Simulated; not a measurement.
# Al8C8Mg4, r2SCAN: a self-consistent calculation at fixed positions

Program: an electronic-structure code (development build), plane waves with its own PAW datasets. The cell is strained, with displaced atoms. It was generated, and needn't be a real material.

## Input

Lengths are in Å, energies in eV and positions fractional. Keys for the starting density, mixing and convergence are left out.

```yaml
crystal:
  lattice:
    - [4.981399, 2.91065, 0.085959]
    - [-3.375568, 5.915932, 0.095215]
    - [0.033031, 0.113762, 5.938498]
  atoms:
    - { symbol: Al, position: [0.16186, 0.256154, 0.401182] }
    - { symbol: Al, position: [0.164855, 0.731511, 0.342272] }
    - { symbol: Al, position: [0.671932, 0.022508, 0.371198] }
    - { symbol: Al, position: [0.656334, 0.491862, 0.403428] }
    - { symbol: Al, position: [0.3221, 0.008879, 0.598319] }
    - { symbol: Al, position: [0.324124, 0.506307, 0.635482] }
    - { symbol: Al, position: [0.809966, 0.277097, 0.62046] }
    - { symbol: Al, position: [0.81225, 0.760092, 0.645571] }
    - { symbol: C, position: [0.183201, 0.24796, 0.739766] }
    - { symbol: C, position: [0.173343, 0.752758, 0.712537] }
    - { symbol: C, position: [0.661087, 0.005094, 0.734253] }
    - { symbol: C, position: [0.656224, 0.515956, 0.757366] }
    - { symbol: C, position: [0.336406, 0.004681, 0.273421] }
    - { symbol: C, position: [0.345829, 0.503082, 0.257605] }
    - { symbol: C, position: [0.823776, 0.263629, 0.262734] }
    - { symbol: C, position: [0.815795, 0.738895, 0.257234] }
    - { symbol: Mg, position: [0.030223, 0.984365, 0.018849] }
    - { symbol: Mg, position: [0.987227, 0.505324, 0.994183] }
    - { symbol: Mg, position: [0.489823, 0.257428, 0.996745] }
    - { symbol: Mg, position: [0.488448, 0.731364, 0.996702] }
kpoints:
  mp_grid: { grid: [3, 3, 3], shift: [0.0, 0.0, 0.5] }
magnetization:
  spin_polarized: false
scf:
  occupations: { method: fermi_dirac }
  lower_state_search: "off"
hamiltonian:
  pseudopotentials: { kind: paw }
  xc: r2scan
basis:
  ecutwfc: 500
```

## Result

- Free energy: -14040.5818 eV per cell, -702.0291 eV per atom (its zero depends on the PAW datasets)
- Energy extrapolated to zero smearing: -14040.5817 eV per cell
- Valence electrons: 96
- k-points at the start of the run: 14
- Spin: not polarised

Electrons near each atom are the smooth valence density's integral over a sphere (radii in Å: Al 1.40, C 1.06, Mg 1.40). The spheres may overlap, only waves up to 11 Å⁻¹ are summed, and the values aren't ionic charges.

| Atom | Electrons |
|---|---|
| Al 1 | 3.01 |
| Al 2 | 2.93 |
| Al 3 | 2.98 |
| Al 4 | 3.24 |
| Al 5 | 3.24 |
| Al 6 | 3.16 |
| Al 7 | 2.97 |
| Al 8 | 2.93 |
| C 9 | 3.92 |
| C 10 | 3.92 |
| C 11 | 3.86 |
| C 12 | 4.01 |
| C 13 | 3.96 |
| C 14 | 3.95 |
| C 15 | 3.93 |
| C 16 | 3.80 |
| Mg 17 | 8.95 |
| Mg 18 | 9.01 |
| Mg 19 | 9.03 |
| Mg 20 | 9.11 |

Long-wave Fourier components of the smooth valence density, as its integral over the cell times exp(-iG·r), in electrons:

| h k l | d, Å | Re | Im |
|---|---|---|---|
| 0 1 0 | 6.809 | -2.53 | 0.96 |
| 0 0 1 | 5.935 | 21.8 | -0.26 |
| 1 0 0 | 5.767 | -2.07 | -2.01 |
| 0 1 1 | 4.536 | -2.11 | 0.43 |
| 1 1 0 | 4.422 | 1.21 | -1.41 |
| 0 1 -1 | 4.414 | -1.96 | 2.33 |
| 1 -1 0 | 4.380 | 1.18 | -3.79 |
| 1 0 1 | 4.197 | 0.12 | -2.21 |
| 1 0 -1 | 4.077 | -0.40 | -0.04 |
| 1 1 1 | 3.616 | 0.63 | -2.35 |
| 1 -1 1 | 3.531 | 1.25 | -3.03 |
| 1 -1 -1 | 3.517 | 2.34 | -2.49 |
| 1 1 -1 | 3.480 | 1.49 | 0.56 |
| 0 2 0 | 3.405 | 0.17 | -1.08 |

This state isn't known to be the ground state.
